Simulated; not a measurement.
# AuY, r2SCAN: a self-consistent calculation at fixed positions

Program: an electronic-structure code (development build), plane waves with its own PAW datasets. The cell matches entry 1510318 of the Crystallography Open Database, at 0.961 times its volume per atom.

## Input

Lengths are in Å, energies in eV and positions fractional. Keys for the starting density, mixing and convergence are left out.

```yaml
crystal:
  lattice:
    - [3.51184365, 0.0, 0.0]
    - [0.0, 3.51184365, 0.0]
    - [0.0, 0.0, 3.51184365]
  atoms:
    - { symbol: Au, position: [0.0, 0.0, 0.0] }
    - { symbol: "Y", position: [0.5, 0.5, 0.5] }
kpoints:
  mp_grid: { grid: [5, 5, 5], shift: [0.5, 0.5, 0.5] }
magnetization:
  spin_polarized: false
scf:
  occupations: { method: fermi_dirac }
  lower_state_search: "off"
hamiltonian:
  pseudopotentials: { kind: paw }
  xc: r2scan
basis:
  ecutwfc: 500
```

## Result

- Free energy: -17024.9665 eV per cell, -8512.4833 eV per atom (its zero depends on the PAW datasets)
- Energy extrapolated to zero smearing: -17024.9295 eV per cell
- Valence electrons: 30
- k-points at the start of the run: 10
- Spin: not polarised

Electrons near each atom are the smooth valence density's integral over a sphere (radii in Å: Au 1.40, Y 1.40). The spheres may overlap, only waves up to 11 Å⁻¹ are summed, and the values aren't ionic charges.

| Atom | Electrons |
|---|---|
| Au 1 | 18.00 |
| Y 2 | 8.89 |

Long-wave Fourier components of the smooth valence density, as its integral over the cell times exp(-iG·r), in electrons:

| h k l | d, Å | Re | Im |
|---|---|---|---|
| 0 0 1 | 3.512 | 7.16 | 0.00 |
| 0 1 0 | 3.512 | 7.16 | 0.00 |
| 1 0 0 | 3.512 | 7.16 | 0.00 |
| 0 1 1 | 2.483 | 13.7 | 0.00 |
| 0 1 -1 | 2.483 | 13.7 | 0.00 |
| 1 0 1 | 2.483 | 13.7 | 0.00 |
| 1 0 -1 | 2.483 | 13.7 | 0.00 |
| 1 1 0 | 2.483 | 13.7 | 0.00 |
| 1 -1 0 | 2.483 | 13.7 | 0.00 |
| 1 1 1 | 2.028 | 4.10 | 0.00 |
| 1 1 -1 | 2.028 | 4.10 | 0.00 |
| 1 -1 1 | 2.028 | 4.10 | 0.00 |
| 1 -1 -1 | 2.028 | 4.10 | 0.00 |
| 0 0 2 | 1.756 | 7.53 | 0.00 |

This state isn't known to be the ground state.
